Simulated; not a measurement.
# O8Ag4Al4, PBEsol: a self-consistent calculation at fixed positions

Program: an electronic-structure code (development build), plane waves with its own PAW datasets. The cell matches entry 1509215 of the Crystallography Open Database, at 0.992 times its volume per atom.

## Input

Lengths are in Å, energies in eV and positions fractional. Keys for the starting density, mixing and convergence are left out.

```yaml
crystal:
  lattice:
    - [5.41565955, 0.0, 0.0]
    - [0.0, 6.96099635, 0.0]
    - [0.0, 0.0, 5.36031224]
  atoms:
    - { symbol: O, position: [0.1283, 0.6765, 0.4344] }
    - { symbol: O, position: [0.8717, 0.3235, 0.9344] }
    - { symbol: O, position: [0.3717, 0.1765, 0.9344] }
    - { symbol: O, position: [0.6283, 0.8235, 0.4344] }
    - { symbol: O, position: [0.0311, 0.0723, 0.3208] }
    - { symbol: O, position: [0.9689, 0.9277, 0.8208] }
    - { symbol: O, position: [0.4689, 0.5723, 0.8208] }
    - { symbol: O, position: [0.5311, 0.4277, 0.3208] }
    - { symbol: Ag, position: [0.0532, 0.6268, 0.9968] }
    - { symbol: Ag, position: [0.9468, 0.3732, 0.4968] }
    - { symbol: Ag, position: [0.4468, 0.1268, 0.4968] }
    - { symbol: Ag, position: [0.5532, 0.8732, 0.9968] }
    - { symbol: Al, position: [0.061, 0.125, 0.0] }
    - { symbol: Al, position: [0.939, 0.875, 0.5] }
    - { symbol: Al, position: [0.439, 0.625, 0.5] }
    - { symbol: Al, position: [0.561, 0.375, 0.0] }
kpoints:
  mp_grid: { grid: [4, 3, 4], shift: [0.0, 0.5, 0.0] }
magnetization:
  spin_polarized: false
scf:
  occupations: { method: fermi_dirac }
  lower_state_search: "off"
hamiltonian:
  pseudopotentials: { kind: paw }
  xc: pbesol
basis:
  ecutwfc: 420
```

## Result

- Free energy: -36683.3897 eV per cell, -2292.7119 eV per atom (its zero depends on the PAW datasets)
- Energy extrapolated to zero smearing: -36683.3883 eV per cell
- Valence electrons: 136
- k-points at the start of the run: 18
- Spin: not polarised

Electrons near each atom are the smooth valence density's integral over a sphere (radii in Å: O 0.95, Ag 1.40, Al 1.40). The spheres may overlap, only waves up to 11 Å⁻¹ are summed, and the values aren't ionic charges.

| Atom | Electrons |
|---|---|
| O 1 | 5.79 |
| O 2 | 5.79 |
| O 3 | 5.79 |
| O 4 | 5.79 |
| O 5 | 5.79 |
| O 6 | 5.79 |
| O 7 | 5.79 |
| O 8 | 5.79 |
| Ag 9 | 17.93 |
| Ag 10 | 17.93 |
| Ag 11 | 17.93 |
| Ag 12 | 17.93 |
| Al 13 | 4.49 |
| Al 14 | 4.49 |
| Al 15 | 4.49 |
| Al 16 | 4.49 |

Long-wave Fourier components of the smooth valence density, as its integral over the cell times exp(-iG·r), in electrons:

| h k l | d, Å | Re | Im |
|---|---|---|---|
| 1 1 0 | 4.274 | -25.1 | 0.00 |
| 1 -1 0 | 4.274 | -25.1 | 0.00 |
| 0 1 1 | 4.247 | -1.68 | 27.0 |
| 0 1 -1 | 4.247 | 1.68 | 27.0 |
| 0 2 0 | 3.481 | -0.99 | 0.00 |
| 1 1 1 | 3.342 | -0.84 | 7.51 |
| 1 1 -1 | 3.342 | 0.84 | 7.51 |
| 1 -1 1 | 3.342 | -0.84 | 7.51 |
| 1 -1 -1 | 3.342 | 0.84 | 7.51 |
| 1 2 0 | 2.928 | -29.9 | 0.00 |
| 1 -2 0 | 2.928 | 29.9 | 0.00 |
| 2 0 0 | 2.708 | 52.4 | 0.00 |
| 0 0 2 | 2.680 | 48.2 | 27.1 |
| 1 2 1 | 2.570 | -14.0 | -29.5 |

This state isn't known to be the ground state.
